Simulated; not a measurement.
# CdO2H2, ωPBEh: a self-consistent calculation at fixed positions

Program: an electronic-structure code (development build), plane waves with its own PAW datasets. The cell is a known structure type with other elements put in, at an estimated volume. It was generated, and needn't be a real material.

## Input

Lengths are in Å, energies in eV and positions fractional. Keys for the starting density, mixing and convergence are left out.

```yaml
crystal:
  lattice:
    - [3.343343, 0.0, 0.0]
    - [-1.671671, 2.895422, 0.0]
    - [0.0, 0.0, 5.075551]
  atoms:
    - { symbol: Cd, position: [0.0, 0.0, 0.0] }
    - { symbol: O, position: [0.3333, 0.6667, 0.7813] }
    - { symbol: O, position: [0.6667, 0.3333, 0.2187] }
    - { symbol: H, position: [0.3616, 0.6384, 0.5839] }
    - { symbol: H, position: [0.6384, 0.3616, 0.4161] }
kpoints:
  mp_grid: { grid: [4, 4, 2], shift: [0, 0, 0] }
magnetization:
  spin_polarized: false
scf:
  occupations: { method: fermi_dirac }
hamiltonian:
  pseudopotentials: { kind: paw }
  xc: wpbeh
basis:
  ecutwfc: 420
```

## Result

The hybrid ran on the mesh above. Its free energy and density were then corrected to a 6×6×4 mesh, by adding the change that a PBE run showed between the two meshes.

- Free energy: -9422.1379 eV per cell, -1884.4276 eV per atom (its zero depends on the PAW datasets)
- Valence electrons: 34
- k-points at the start of the run: 14
- Spin: not polarised

Electrons near each atom are the smooth valence density's integral over a sphere (radii in Å: Cd 1.40, O 0.95, H 0.66). The spheres may overlap, only waves up to 11 Å⁻¹ are summed, and the values aren't ionic charges.

| Atom | Electrons |
|---|---|
| Cd 1 | 18.87 |
| O 2 | 5.84 |
| O 3 | 5.84 |
| H 4 | 0.94 |
| H 5 | 0.94 |

Long-wave Fourier components of the smooth valence density, as its integral over the cell times exp(-iG·r), in electrons:

| h k l | d, Å | Re | Im |
|---|---|---|---|
| 0 0 1 | 5.076 | 17.9 | 0.00 |
| 0 1 0 | 2.895 | 8.14 | 0.00 |
| 1 0 0 | 2.895 | 8.14 | 0.00 |
| 1 -1 0 | 2.895 | 8.58 | 0.00 |
| 0 0 2 | 2.538 | 4.77 | 0.00 |
| 0 1 1 | 2.515 | 4.46 | 0.00 |
| 0 1 -1 | 2.515 | 18.6 | 0.00 |
| 1 0 1 | 2.515 | 18.6 | 0.00 |
| 1 0 -1 | 2.515 | 4.46 | 0.00 |
| 1 -1 1 | 2.515 | 4.09 | 0.00 |
| 1 -1 -1 | 2.515 | 18.4 | 0.00 |
| 0 1 2 | 1.909 | 9.84 | 0.00 |
| 0 1 -2 | 1.909 | 12.7 | 0.00 |
| 1 0 2 | 1.909 | 12.7 | 0.00 |

This state isn't known to be the ground state.
